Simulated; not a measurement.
# Ti2O4, r2SCAN: a self-consistent calculation at fixed positions

Program: an electronic-structure code (development build), plane waves with its own PAW datasets. The cell is strained, with displaced atoms. It was generated, and needn't be a real material.

## Input

Lengths are in Å, energies in eV and positions fractional. Keys for the starting density, mixing and convergence are left out.

```yaml
crystal:
  lattice:
    - [-1.9068297, 1.81596025, 4.70832738]
    - [1.98454088, -2.01429173, 4.81804781]
    - [1.86018155, 1.96764359, -4.78715945]
  atoms:
    - { symbol: Ti, position: [0.01212971, 0.0181516, 0.01150325], spin: 1.0 }
    - { symbol: Ti, position: [0.73750237, 0.22807044, 0.47102681], spin: 1.0 }
    - { symbol: O, position: [0.18171173, 0.17702093, 0.9913102], spin: 0.0 }
    - { symbol: O, position: [0.94137883, 0.42408989, 0.5127802], spin: 0.0 }
    - { symbol: O, position: [0.57031318, 0.05073974, 0.47300937], spin: 0.0 }
    - { symbol: O, position: [0.81845373, 0.80034783, 0.98432487], spin: 0.0 }
kpoints:
  mp_grid: { grid: [5, 5, 7], shift: [0.0, 0.5, 0.5] }
magnetization:
  spin_polarized: true
scf:
  occupations: { method: gaussian, width: 0.0226 }
hamiltonian:
  pseudopotentials: { kind: paw }
  xc: r2scan
basis:
  ecutwfc: 500
```

## Result

- Free energy: -7288.4369 eV per cell, -1214.7395 eV per atom (its zero depends on the PAW datasets)
- Energy extrapolated to zero smearing: -7288.4369 eV per cell
- Valence electrons: 48
- k-points at the start of the run: 88
- Spin: collinear, with every site's spin moment under 0.01 μB

Electrons near each atom are the smooth valence density's integral over a sphere (radii in Å: Ti 1.40, O 0.95). The spheres may overlap, only waves up to 11 Å⁻¹ are summed, and the values aren't ionic charges.

| Atom | Electrons |
|---|---|
| Ti 1 | 12.58 |
| Ti 2 | 13.11 |
| O 3 | 5.98 |
| O 4 | 5.88 |
| O 5 | 5.99 |
| O 6 | 5.83 |

Long-wave Fourier components of the smooth valence density, as its integral over the cell times exp(-iG·r), in electrons:

| h k l | d, Å | Re | Im |
|---|---|---|---|
| 1 1 -1 | 4.760 | -0.84 | -1.33 |
| 0 1 0 | 3.583 | 13.2 | -12.4 |
| 0 1 -1 | 3.564 | 12.2 | 12.7 |
| 1 0 -1 | 3.545 | 11.1 | -13.3 |
| 1 0 0 | 3.465 | 11.4 | 11.1 |
| 1 -1 0 | 2.728 | 0.03 | 1.02 |
| 0 0 1 | 2.663 | 0.13 | -1.44 |
| 1 2 -2 | 2.482 | -1.81 | 0.88 |
| 1 2 -1 | 2.466 | -1.98 | -3.55 |
| 2 1 -2 | 2.429 | -1.80 | -1.88 |
| 0 2 -1 | 2.410 | 1.86 | -1.25 |
| 2 1 -1 | 2.382 | -0.58 | 0.49 |
| 2 2 -2 | 2.380 | 8.41 | -0.92 |
| 1 1 -2 | 2.343 | 2.97 | -0.55 |

This state isn't known to be the ground state.
